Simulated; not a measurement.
# TaCuN2, PBE0: a self-consistent calculation at fixed positions

Program: an electronic-structure code (development build), plane waves with its own PAW datasets. The cell matches entry 4030363 of the Crystallography Open Database, at 0.972 times its volume per atom.

## Input

Lengths are in Å, energies in eV and positions fractional. Keys for the starting density, mixing and convergence are left out.

```yaml
crystal:
  lattice:
    - [3.106619, 0.0, 0.0]
    - [-1.55331, 2.690415, 0.0]
    - [0.0, -1.793607, 5.758212]
  atoms:
    - { symbol: Ta, position: [0.5, 0.0, 0.5], spin: 0.0 }
    - { symbol: Cu, position: [0.0, 0.0, 0.0], spin: 1.0 }
    - { symbol: "N", position: [0.119, 0.238, 0.357], spin: 0.0 }
    - { symbol: "N", position: [0.881, 0.762, 0.643], spin: 0.0 }
kpoints:
  mp_grid: { grid: [4, 4, 2], shift: [0, 0, 0] }
magnetization:
  spin_polarized: true
scf:
  occupations: { method: fermi_dirac, width: 0.0185 }
hamiltonian:
  pseudopotentials: { kind: paw }
  xc: pbe0
basis:
  ecutwfc: 420
```

## Result

The hybrid ran on the mesh above. Its free energy and density were then corrected to a 7×7×3 mesh, by adding the change that a PBE run showed between the two meshes.

- Free energy: -17323.2997 eV per cell, -4330.8249 eV per atom (its zero depends on the PAW datasets)
- Valence electrons: 42
- k-points at the start of the run: 14
- Spin: collinear, with every site's spin moment under 0.01 μB

Electrons near each atom are the smooth valence density's integral over a sphere (radii in Å: Ta 1.40, Cu 1.40, N 1.02). The spheres may overlap, only waves up to 11 Å⁻¹ are summed, and the values aren't ionic charges.

| Atom | Electrons |
|---|---|
| Ta 1 | 12.31 |
| Cu 2 | 18.47 |
| N 3 | 5.30 |
| N 4 | 5.30 |

Long-wave Fourier components of the smooth valence density, as its integral over the cell times exp(-iG·r), in electrons:

| h k l | d, Å | Re | Im |
|---|---|---|---|
| 0 0 1 | 5.758 | 1.36 | 0.00 |
| 0 0 2 | 2.879 | 19.0 | 0.00 |
| 0 1 -1 | 2.658 | 12.9 | 0.00 |
| 1 0 0 | 2.658 | 12.9 | 0.00 |
| 1 -1 0 | 2.658 | 12.9 | 0.00 |
| 0 1 0 | 2.569 | 19.2 | 0.00 |
| 1 0 -1 | 2.569 | 19.2 | 0.00 |
| 1 -1 1 | 2.569 | 19.2 | 0.00 |
| 0 1 -2 | 2.284 | 11.8 | 0.00 |
| 1 0 1 | 2.284 | 11.8 | 0.00 |
| 1 -1 -1 | 2.284 | 11.8 | 0.00 |
| 0 1 1 | 2.123 | 4.16 | 0.00 |
| 1 0 -2 | 2.123 | 4.16 | 0.00 |
| 1 -1 2 | 2.123 | 4.16 | 0.00 |

This state isn't known to be the ground state.
